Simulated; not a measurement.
# FTiPt, a composed functional: a self-consistent calculation at fixed positions

Program: an electronic-structure code (development build), plane waves with its own PAW datasets. The cell is a known structure type with other elements put in, then strained and with its atoms displaced. It was generated, and needn't be a real material.

## Input

Lengths are in Å, energies in eV and positions fractional. Keys for the starting density, mixing and convergence are left out.

```yaml
crystal:
  lattice:
    - [-0.008114, 2.718572, 2.722113]
    - [2.719372, -0.006741, 2.720739]
    - [2.725203, 2.72303, -0.012572]
  atoms:
    - { symbol: F, position: [0.501266, 0.495667, 0.565534], spin: 0.0 }
    - { symbol: Ti, position: [0.954143, 0.03392, 0.990329], spin: 1.0 }
    - { symbol: Pt, position: [0.238022, 0.220647, 0.251307], spin: 0.0 }
kpoints:
  mp_grid: { grid: [3, 3, 3], shift: [0, 0, 0] }
magnetization:
  spin_polarized: true
scf:
  occupations: { method: fermi_dirac }
hamiltonian:
  pseudopotentials: { kind: paw }
  xc:
    exchange: pbe
    correlation: pbe
    exx: { coeff: 0.421, omega: 0.179 }
basis:
  ecutwfc: 420
```

## Result

The hybrid ran on the mesh above. Its free energy and density were then corrected to a 6×6×6 mesh, by adding the change that a PBE run showed between the two meshes.

- Free energy: -15830.8740 eV per cell, -5276.9580 eV per atom (its zero depends on the PAW datasets)
- Valence electrons: 37
- k-points at the start of the run: 14
- Spin: collinear
- Total spin moment of the cell: about -0.1 μB

Electrons near each atom are the smooth valence density's integral over a sphere (radii in Å: F 0.96, Ti 1.40, Pt 1.40). The spheres may overlap, only waves up to 11 Å⁻¹ are summed, and the values aren't ionic charges. The spin moments are the program's own, from other spheres that don't overlap.

| Atom | Electrons | Spin moment, μB |
|---|---|---|
| F 1 | 6.79 | -0.01 |
| Ti 2 | 11.48 | -0.07 |
| Pt 3 | 17.62 | 0.01 |

Long-wave Fourier components of the smooth valence density, as its integral over the cell times exp(-iG·r), in electrons:

| h k l | d, Å | Re | Im |
|---|---|---|---|
| 0 0 1 | 3.157 | 2.26 | -8.78 |
| 1 0 0 | 3.150 | 2.49 | -9.26 |
| 0 1 0 | 3.148 | 3.88 | -12.9 |
| 1 1 1 | 3.137 | -0.54 | 14.2 |
| 1 1 0 | 2.728 | 2.21 | -1.93 |
| 0 1 1 | 2.726 | 1.61 | -4.62 |
| 1 0 1 | 2.724 | 1.06 | -0.43 |
| 1 0 -1 | 1.933 | 14.0 | 3.05 |
| 0 1 -1 | 1.931 | 13.9 | 1.53 |
| 1 -1 0 | 1.928 | 13.9 | 1.43 |
| 1 1 2 | 1.926 | 12.9 | -0.43 |
| 2 1 1 | 1.924 | 13.3 | 2.30 |
| 1 2 1 | 1.923 | 13.6 | 0.81 |
| 1 1 -1 | 1.649 | 1.74 | -5.34 |

This state isn't known to be the ground state.
